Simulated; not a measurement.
# Ti4Si4O12, PBE: a self-consistent calculation at fixed positions

Program: an electronic-structure code (development build), plane waves with its own PAW datasets. The cell is a known structure type with other elements put in, at an estimated volume. It was generated, and needn't be a real material.

## Input

Lengths are in Å, energies in eV and positions fractional. Keys for the starting density, mixing and convergence are left out.

```yaml
crystal:
  lattice:
    - [10.31990101, 0.0, 0.0]
    - [-2.57997576, 4.46865566, 0.0]
    - [-2.57997576, 1.48955155, 5.63607848]
  atoms:
    - { symbol: Ti, position: [0.0, 0.0, 0.0] }
    - { symbol: Ti, position: [0.5, 0.0, 0.0] }
    - { symbol: Ti, position: [0.25, 0.5, 0.5] }
    - { symbol: Ti, position: [0.75, 0.5, 0.5] }
    - { symbol: Si, position: [0.125, 0.75, 0.75] }
    - { symbol: Si, position: [0.625, 0.75, 0.75] }
    - { symbol: Si, position: [0.375, 0.25, 0.25] }
    - { symbol: Si, position: [0.875, 0.25, 0.25] }
    - { symbol: O, position: [0.259875, 0.75, 0.75] }
    - { symbol: O, position: [0.759875, 0.75, 0.75] }
    - { symbol: O, position: [0.125, 0.01975, 0.75] }
    - { symbol: O, position: [0.625, 0.01975, 0.75] }
    - { symbol: O, position: [0.490125, 0.48025, 0.75] }
    - { symbol: O, position: [0.990125, 0.48025, 0.75] }
    - { symbol: O, position: [0.240125, 0.25, 0.25] }
    - { symbol: O, position: [0.740125, 0.25, 0.25] }
    - { symbol: O, position: [0.375, 0.98025, 0.25] }
    - { symbol: O, position: [0.875, 0.98025, 0.25] }
    - { symbol: O, position: [0.009875, 0.51975, 0.25] }
    - { symbol: O, position: [0.509875, 0.51975, 0.25] }
kpoints:
  mp_grid: { grid: [2, 4, 3], shift: [0.0, 0.5, 0.5] }
magnetization:
  spin_polarized: true
scf:
  occupations: { method: gaussian, width: 0.0109 }
hamiltonian:
  pseudopotentials: { kind: paw }
  xc: pbe
basis:
  ecutwfc: 420
```

## Result

- Free energy: -19347.4393 eV per cell, -967.3720 eV per atom (its zero depends on the PAW datasets)
- Energy extrapolated to zero smearing: -19347.4393 eV per cell
- Valence electrons: 136
- k-points at the start of the run: 12
- Spin: collinear
- Total spin moment of the cell: about 8.0 μB

Electrons near each atom are the smooth valence density's integral over a sphere (radii in Å: Ti 1.40, Si 1.40, O 0.95). The spheres may overlap, only waves up to 11 Å⁻¹ are summed, and the values aren't ionic charges. The spin moments are the program's own, from other spheres that don't overlap.

| Atom | Electrons | Spin moment, μB |
|---|---|---|
| Ti 1 | 10.55 | 1.51 |
| Ti 2 | 10.55 | 1.51 |
| Ti 3 | 10.55 | 1.50 |
| Ti 4 | 10.55 | 1.50 |
| Si 5 | 10.04 | 0.00 |
| Si 6 | 10.04 | 0.00 |
| Si 7 | 10.04 | 0.00 |
| Si 8 | 10.04 | 0.00 |
| O 9 | 6.00 | 0.00 |
| O 10 | 6.00 | 0.00 |
| O 11 | 6.00 | 0.00 |
| O 12 | 6.00 | 0.00 |
| O 13 | 6.00 | 0.00 |
| O 14 | 6.00 | 0.00 |
| O 15 | 6.00 | 0.00 |
| O 16 | 6.00 | 0.00 |
| O 17 | 6.00 | 0.00 |
| O 18 | 6.00 | 0.00 |
| O 19 | 6.00 | 0.00 |
| O 20 | 6.00 | 0.00 |

Long-wave Fourier components of the smooth valence density, as its integral over the cell times exp(-iG·r), in electrons:

| h k l | d, Å | Re | Im |
|---|---|---|---|
| 0 0 1 | 5.636 | 0.06 | 0.00 |
| 0 1 0 | 4.320 | -0.06 | 0.00 |
| 2 0 0 | 4.320 | -0.08 | 0.00 |
| 0 1 1 | 3.951 | 12.3 | 0.00 |
| 2 -1 0 | 3.951 | 12.2 | 0.00 |
| 2 0 -1 | 3.951 | 12.2 | 0.00 |
| 2 -1 -2 | 3.071 | 48.1 | 0.00 |
| 0 1 -1 | 3.071 | 48.1 | 0.00 |
| 2 0 1 | 3.071 | 48.2 | 0.00 |
| 0 0 2 | 2.818 | -28.5 | 0.00 |
| 2 -1 1 | 2.697 | 0.26 | 0.00 |
| 2 0 -2 | 2.697 | 0.22 | 0.00 |
| 2 -2 -1 | 2.580 | 8.05 | 0.00 |
| 2 1 0 | 2.580 | 8.08 | 0.00 |

This state isn't known to be the ground state.
